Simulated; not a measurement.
# Zn2Co4N8, PBEsol: a self-consistent calculation at fixed positions

Program: an electronic-structure code (development build), plane waves with its own PAW datasets. The cell is a known structure type with other elements put in, at an estimated volume. It was generated, and needn't be a real material.

## Input

Lengths are in Å, energies in eV and positions fractional. Keys for the starting density, mixing and convergence are left out.

```yaml
crystal:
  lattice:
    - [0.0, 3.97910434, 3.97910434]
    - [3.97910434, 0.0, 3.97910434]
    - [3.97910434, 3.97910434, 0.0]
  atoms:
    - { symbol: Zn, position: [0.125, 0.125, 0.125] }
    - { symbol: Zn, position: [0.875, 0.875, 0.875] }
    - { symbol: Co, position: [0.5, 0.5, 0.5] }
    - { symbol: Co, position: [0.0, 0.5, 0.5] }
    - { symbol: Co, position: [0.5, 0.5, 0.0] }
    - { symbol: Co, position: [0.5, 0.0, 0.5] }
    - { symbol: "N", position: [0.2636, 0.2636, 0.2636] }
    - { symbol: "N", position: [0.2908, 0.7364, 0.7364] }
    - { symbol: "N", position: [0.2636, 0.2636, 0.7092] }
    - { symbol: "N", position: [0.7364, 0.2908, 0.7364] }
    - { symbol: "N", position: [0.7092, 0.2636, 0.2636] }
    - { symbol: "N", position: [0.7364, 0.7364, 0.7364] }
    - { symbol: "N", position: [0.2636, 0.7092, 0.2636] }
    - { symbol: "N", position: [0.7364, 0.7364, 0.2908] }
kpoints:
  mp_grid: { grid: [4, 4, 4], shift: [0.0, 0.0, 0.0] }
magnetization:
  spin_polarized: false
scf:
  occupations: { method: fermi_dirac }
  lower_state_search: "off"
hamiltonian:
  pseudopotentials: { kind: paw }
  xc: pbesol
basis:
  ecutwfc: 420
```

## Result

- Free energy: -29956.1658 eV per cell, -2139.7261 eV per atom (its zero depends on the PAW datasets)
- Energy extrapolated to zero smearing: -29955.9860 eV per cell
- Valence electrons: 132
- k-points at the start of the run: 8
- Spin: not polarised

Electrons near each atom are the smooth valence density's integral over a sphere (radii in Å: Zn 1.40, Co 1.39, N 1.02). The spheres may overlap, only waves up to 11 Å⁻¹ are summed, and the values aren't ionic charges.

| Atom | Electrons |
|---|---|
| Zn 1 | 12.31 |
| Zn 2 | 12.31 |
| Co 3 | 18.36 |
| Co 4 | 18.36 |
| Co 5 | 18.36 |
| Co 6 | 18.36 |
| N 7 | 4.90 |
| N 8 | 4.90 |
| N 9 | 4.90 |
| N 10 | 4.90 |
| N 11 | 4.90 |
| N 12 | 4.90 |
| N 13 | 4.90 |
| N 14 | 4.90 |

Long-wave Fourier components of the smooth valence density, as its integral over the cell times exp(-iG·r), in electrons:

| h k l | d, Å | Re | Im |
|---|---|---|---|
| 0 0 1 | 4.595 | -19.4 | 0.00 |
| 0 1 0 | 4.595 | -19.4 | 0.00 |
| 1 0 0 | 4.595 | -19.4 | 0.00 |
| 1 1 1 | 4.595 | 19.4 | 0.00 |
| 0 1 -1 | 2.814 | 16.8 | 0.00 |
| 1 0 -1 | 2.814 | 16.8 | 0.00 |
| 1 1 2 | 2.814 | -16.8 | 0.00 |
| 1 2 1 | 2.814 | -16.8 | 0.00 |
| 1 -1 0 | 2.814 | 16.8 | 0.00 |
| 2 1 1 | 2.814 | -16.8 | 0.00 |
| 0 1 2 | 2.400 | -31.3 | 0.00 |
| 0 2 1 | 2.400 | -31.3 | 0.00 |
| 1 0 2 | 2.400 | -31.3 | 0.00 |
| 1 1 -1 | 2.400 | 31.3 | 0.00 |

This state isn't known to be the ground state.
